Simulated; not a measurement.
# Pb4O2F2Cl2Br, r2SCAN: a self-consistent calculation at fixed positions

Program: an electronic-structure code (development build), plane waves with its own PAW datasets. The cell is a crystal's, with a point defect. It was generated, and needn't be a real material.

## Input

Lengths are in Å, energies in eV and positions fractional. Keys for the starting density, mixing and convergence are left out.

```yaml
crystal:
  lattice:
    - [-6.087168, -0.050473, 0.076354]
    - [-0.050515, -6.080366, -0.015741]
    - [-0.058414, 3.057418, 6.486271]
  atoms:
    - { symbol: Pb, position: [0.782414, 0.886762, 0.276937] }
    - { symbol: Pb, position: [0.240585, 0.425349, 0.309273] }
    - { symbol: Pb, position: [0.770182, 0.595727, 0.69425] }
    - { symbol: Pb, position: [0.213543, 0.086296, 0.720227] }
    - { symbol: O, position: [0.024703, 0.225611, 0.504088] }
    - { symbol: O, position: [0.982364, 0.73827, 0.501832] }
    - { symbol: F, position: [0.502278, 0.217839, 0.504938] }
    - { symbol: F, position: [0.493593, 0.739449, 0.484606] }
    - { symbol: Cl, position: [0.805989, 0.260723, 0.016456] }
    - { symbol: Cl, position: [0.237711, 0.761241, 0.01176] }
    - { symbol: Br, position: [0.532386, 0.515867, 0.955828] }
kpoints:
  mp_grid: { grid: [3, 4, 3], shift: [0.0, 0.5, 0.0] }
magnetization:
  spin_polarized: false
scf:
  occupations: { method: fermi_dirac, width: 0.079 }
  lower_state_search: "off"
hamiltonian:
  pseudopotentials: { kind: paw }
  xc: r2scan
total_charge: 2
basis:
  ecutwfc: 500
```

## Result

- Free energy: -55414.7003 eV per cell, -5037.7000 eV per atom (its zero depends on the PAW datasets)
- Energy extrapolated to zero smearing: -55414.6513 eV per cell
- Valence electrons: 101
- k-points at the start of the run: 18
- Spin: not polarised

Electrons near each atom are the smooth valence density's integral over a sphere (radii in Å: Pb 1.40, O 0.95, F 0.96, Cl 1.28, Br 1.40). The spheres may overlap, only waves up to 11 Å⁻¹ are summed, and the values aren't ionic charges.

| Atom | Electrons |
|---|---|
| Pb 1 | 11.67 |
| Pb 2 | 11.68 |
| Pb 3 | 11.74 |
| Pb 4 | 11.70 |
| O 5 | 5.47 |
| O 6 | 5.52 |
| F 7 | 6.64 |
| F 8 | 6.66 |
| Cl 9 | 6.11 |
| Cl 10 | 6.15 |
| Br 11 | 6.18 |

Long-wave Fourier components of the smooth valence density, as its integral over the cell times exp(-iG·r), in electrons:

| h k l | d, Å | Re | Im |
|---|---|---|---|
| 0 0 1 | 6.477 | -20.0 | 0.27 |
| 1 0 0 | 6.085 | 2.12 | 0.31 |
| 0 1 -1 | 5.516 | -5.60 | -0.56 |
| 0 1 0 | 5.492 | -4.90 | 3.28 |
| 1 0 1 | 4.492 | -1.04 | 1.48 |
| 1 0 -1 | 4.379 | -1.96 | 1.23 |
| 1 1 0 | 4.130 | -7.21 | -2.96 |
| 1 1 -1 | 4.095 | -11.2 | -3.67 |
| 1 -1 1 | 4.078 | 18.1 | 1.94 |
| 1 -1 0 | 4.025 | 17.6 | -0.69 |
| 0 1 -2 | 3.530 | -3.97 | 1.43 |
| 0 1 1 | 3.511 | 0.52 | 0.37 |
| 0 0 2 | 3.238 | 3.70 | 0.64 |
| 1 1 1 | 3.082 | 39.4 | -2.15 |

This state isn't known to be the ground state.
